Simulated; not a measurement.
# EuPdPb3, PBE: a self-consistent calculation at fixed positions

Program: an electronic-structure code (development build), plane waves with its own PAW datasets. The cell is a known structure type with other elements put in, then strained and with its atoms displaced. It was generated, and needn't be a real material.

## Input

Lengths are in Å, energies in eV and positions fractional. Keys for the starting density, mixing and convergence are left out.

```yaml
crystal:
  lattice:
    - [-0.010863, 5.098783, -0.005455]
    - [5.114569, -0.010863, 0.01214]
    - [2.537622, 2.550354, -5.987337]
  atoms:
    - { symbol: Eu, position: [0.031553, 0.021827, 0.978737] }
    - { symbol: Pd, position: [0.657811, 0.656864, 0.693551] }
    - { symbol: Pb, position: [0.764341, 0.229848, 0.501728] }
    - { symbol: Pb, position: [0.216859, 0.752615, 0.515114] }
    - { symbol: Pb, position: [0.406132, 0.429826, 0.179033] }
kpoints:
  mp_grid: { grid: [4, 4, 3], shift: [0.0, 0.5, 0.5] }
magnetization:
  spin_polarized: true
scf:
  occupations: { method: fermi_dirac }
hamiltonian:
  pseudopotentials: { kind: paw }
  xc: pbe
basis:
  ecutwfc: 420
```

## Result

- Free energy: -51459.9906 eV per cell, -10291.9981 eV per atom (its zero depends on the PAW datasets)
- Energy extrapolated to zero smearing: -51459.9474 eV per cell
- Valence electrons: 77
- k-points at the start of the run: 24
- Spin: collinear
- Total spin moment of the cell: about 7.0 μB

Electrons near each atom are the smooth valence density's integral over a sphere (radii in Å: Eu 1.40, Pd 1.40, Pb 1.40). The spheres may overlap, only waves up to 11 Å⁻¹ are summed, and the values aren't ionic charges. The spin moments are the program's own, from other spheres that don't overlap.

| Atom | Electrons | Spin moment, μB |
|---|---|---|
| Eu 1 | 14.70 | 6.94 |
| Pd 2 | 17.27 | -0.01 |
| Pb 3 | 12.05 | -0.01 |
| Pb 4 | 12.06 | 0.00 |
| Pb 5 | 12.03 | -0.01 |

Long-wave Fourier components of the smooth valence density, as its integral over the cell times exp(-iG·r), in electrons:

| h k l | d, Å | Re | Im |
|---|---|---|---|
| 0 0 1 | 5.991 | -9.78 | 7.63 |
| 0 1 0 | 4.712 | -3.54 | 6.31 |
| 0 1 1 | 4.696 | -6.49 | -5.50 |
| 1 0 1 | 4.695 | -7.36 | -7.52 |
| 1 0 0 | 4.688 | -1.22 | 4.31 |
| 1 -1 0 | 3.619 | 15.8 | 0.47 |
| 1 1 1 | 3.603 | 15.2 | -4.85 |
| 0 1 -1 | 3.155 | 21.1 | -7.88 |
| 1 0 2 | 3.147 | 23.4 | 5.11 |
| 1 0 -1 | 3.141 | 19.5 | -8.72 |
| 0 1 2 | 3.140 | 25.9 | 5.51 |
| 1 -1 1 | 3.104 | 25.4 | 4.84 |
| 1 -1 -1 | 3.091 | 22.6 | -4.91 |
| 1 1 0 | 3.090 | 23.9 | -5.92 |

This state isn't known to be the ground state.
